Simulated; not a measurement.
# Na4Br8Cr2, PBE: a self-consistent calculation at fixed positions

Program: an electronic-structure code (development build), plane waves with its own PAW datasets. The cell is a known structure type with other elements put in, then strained and with its atoms displaced. It was generated, and needn't be a real material.

## Input

Lengths are in Å, energies in eV and positions fractional. Keys for the starting density, mixing and convergence are left out.

```yaml
crystal:
  lattice:
    - [4.113686, 0.014542, 0.007935]
    - [0.04277, 12.177039, -0.011121]
    - [-0.298558, -0.007778, 7.33121]
  atoms:
    - { symbol: Na, position: [0.514819, 0.182241, 0.408425] }
    - { symbol: Na, position: [0.477403, 0.678087, 0.095568] }
    - { symbol: Na, position: [0.488153, 0.821688, 0.596415] }
    - { symbol: Na, position: [0.519601, 0.318083, 0.899482] }
    - { symbol: Br, position: [0.004659, 0.198354, 0.115357] }
    - { symbol: Br, position: [0.999671, 0.698443, 0.383825] }
    - { symbol: Br, position: [0.99309, 0.805279, 0.88411] }
    - { symbol: Br, position: [0.003695, 0.305207, 0.625437] }
    - { symbol: Cr, position: [0.007294, 0.001226, 0.001625] }
    - { symbol: Cr, position: [0.988857, 0.495562, 0.50702] }
    - { symbol: Br, position: [0.442175, 0.959498, 0.235661] }
    - { symbol: Br, position: [0.553316, 0.454447, 0.262098] }
    - { symbol: Br, position: [0.557119, 0.046002, 0.747208] }
    - { symbol: Br, position: [0.453407, 0.54717, 0.75009] }
kpoints:
  mp_grid: { grid: [5, 2, 3], shift: [0.5, 0.0, 0.0] }
magnetization:
  spin_polarized: false
scf:
  occupations: { method: fermi_dirac }
  lower_state_search: "off"
hamiltonian:
  pseudopotentials: { kind: paw }
  xc: pbe
basis:
  ecutwfc: 420
```

## Result

- Free energy: -34978.2355 eV per cell, -2498.4454 eV per atom (its zero depends on the PAW datasets)
- Energy extrapolated to zero smearing: -34977.8782 eV per cell
- Valence electrons: 120
- k-points at the start of the run: 16
- Spin: not polarised

Electrons near each atom are the smooth valence density's integral over a sphere (radii in Å: Na 1.40, Br 1.40, Cr 1.40). The spheres may overlap, only waves up to 11 Å⁻¹ are summed, and the values aren't ionic charges.

| Atom | Electrons |
|---|---|
| Na 1 | 8.22 |
| Na 2 | 8.22 |
| Na 3 | 8.22 |
| Na 4 | 8.24 |
| Br 5 | 6.14 |
| Br 6 | 6.12 |
| Br 7 | 6.14 |
| Br 8 | 6.17 |
| Cr 9 | 13.00 |
| Cr 10 | 12.97 |
| Br 11 | 6.11 |
| Br 12 | 6.09 |
| Br 13 | 6.09 |
| Br 14 | 6.08 |

Long-wave Fourier components of the smooth valence density, as its integral over the cell times exp(-iG·r), in electrons:

| h k l | d, Å | Re | Im |
|---|---|---|---|
| 0 1 0 | 12.177 | 0.05 | -0.81 |
| 0 0 1 | 7.332 | 0.03 | 1.17 |
| 0 1 -1 | 6.286 | 19.8 | 1.06 |
| 0 1 1 | 6.276 | 20.5 | -0.09 |
| 0 2 0 | 6.088 | 5.53 | 0.47 |
| 0 2 -1 | 4.688 | 11.2 | -1.00 |
| 0 2 1 | 4.680 | -11.2 | -1.06 |
| 1 0 0 | 4.111 | -6.36 | 0.40 |
| 0 3 0 | 4.059 | 0.42 | -0.38 |
| 1 1 0 | 3.903 | 4.13 | -1.42 |
| 1 -1 0 | 3.886 | -3.93 | -1.14 |
| 0 0 2 | 3.666 | 16.7 | -1.42 |
| 1 0 -1 | 3.646 | 1.40 | -1.66 |
| 0 3 -1 | 3.554 | 34.3 | 2.25 |

This state isn't known to be the ground state.
